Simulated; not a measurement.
# Rb4Mn2Na2O8, PBE: a self-consistent calculation at fixed positions

Program: an electronic-structure code (development build), plane waves with its own PAW datasets. The cell is strained, with displaced atoms. It was generated, and needn't be a real material.

## Input

Lengths are in Å, energies in eV and positions fractional. Keys for the starting density, mixing and convergence are left out.

```yaml
crystal:
  lattice:
    - [5.871671, 0.071784, 0.071124]
    - [0.072686, 6.077758, 0.058055]
    - [-0.210445, 0.073356, 8.015568]
  atoms:
    - { symbol: Rb, position: [0.294825, 0.247824, 0.510453] }
    - { symbol: Rb, position: [0.708431, 0.755481, 0.491029] }
    - { symbol: Rb, position: [0.872068, 0.260017, 0.814217] }
    - { symbol: Rb, position: [0.152663, 0.749226, 0.185066] }
    - { symbol: Mn, position: [0.790298, 0.25189, 0.247119] }
    - { symbol: Mn, position: [0.208241, 0.752687, 0.741822] }
    - { symbol: Na, position: [0.361179, 0.255326, 0.023756] }
    - { symbol: Na, position: [0.631865, 0.754593, 0.970936] }
    - { symbol: O, position: [0.807217, 0.248453, 0.467538] }
    - { symbol: O, position: [0.203143, 0.753948, 0.529259] }
    - { symbol: O, position: [0.057232, 0.250313, 0.179707] }
    - { symbol: O, position: [0.942553, 0.750194, 0.817602] }
    - { symbol: O, position: [0.647688, 0.029667, 0.174228] }
    - { symbol: O, position: [0.351278, 0.521925, 0.818902] }
    - { symbol: O, position: [0.359174, 0.985357, 0.823042] }
    - { symbol: O, position: [0.645982, 0.482815, 0.188031] }
kpoints:
  mp_grid: { grid: [3, 3, 3], shift: [0.0, 0.0, 0.5] }
magnetization:
  spin_polarized: false
scf:
  occupations: { method: fermi_dirac }
  lower_state_search: "off"
hamiltonian:
  pseudopotentials: { kind: paw }
  xc: pbe
basis:
  ecutwfc: 420
```

## Result

- Free energy: -28385.8388 eV per cell, -1774.1149 eV per atom (its zero depends on the PAW datasets)
- Energy extrapolated to zero smearing: -28385.5843 eV per cell
- Valence electrons: 132
- k-points at the start of the run: 14
- Spin: not polarised

Electrons near each atom are the smooth valence density's integral over a sphere (radii in Å: Rb 1.40, Mn 1.40, Na 1.40, O 0.95). The spheres may overlap, only waves up to 11 Å⁻¹ are summed, and the values aren't ionic charges.

| Atom | Electrons |
|---|---|
| Rb 1 | 7.48 |
| Rb 2 | 7.48 |
| Rb 3 | 7.47 |
| Rb 4 | 7.47 |
| Mn 5 | 17.16 |
| Mn 6 | 16.88 |
| Na 7 | 8.47 |
| Na 8 | 8.43 |
| O 9 | 5.60 |
| O 10 | 5.65 |
| O 11 | 5.70 |
| O 12 | 5.68 |
| O 13 | 5.65 |
| O 14 | 5.65 |
| O 15 | 5.59 |
| O 16 | 5.67 |

Long-wave Fourier components of the smooth valence density, as its integral over the cell times exp(-iG·r), in electrons:

| h k l | d, Å | Re | Im |
|---|---|---|---|
| 0 0 1 | 8.017 | 10.1 | 0.26 |
| 0 1 0 | 6.076 | 0.10 | -0.38 |
| 1 0 0 | 5.870 | 1.67 | -0.89 |
| 0 1 1 | 4.886 | -30.1 | -0.75 |
| 0 1 -1 | 4.799 | 29.7 | -1.47 |
| 1 0 -1 | 4.769 | -36.8 | -0.14 |
| 1 0 1 | 4.704 | 19.8 | 0.70 |
| 1 1 0 | 4.274 | 17.8 | -0.92 |
| 1 -1 0 | 4.171 | -18.4 | 0.80 |
| 0 0 2 | 4.008 | -16.4 | -0.97 |
| 1 1 1 | 3.776 | -14.2 | -1.50 |
| 1 1 -1 | 3.768 | -2.11 | 1.59 |
| 1 -1 -1 | 3.736 | 1.16 | 0.39 |
| 1 -1 1 | 3.665 | 13.5 | 1.47 |

This state isn't known to be the ground state.
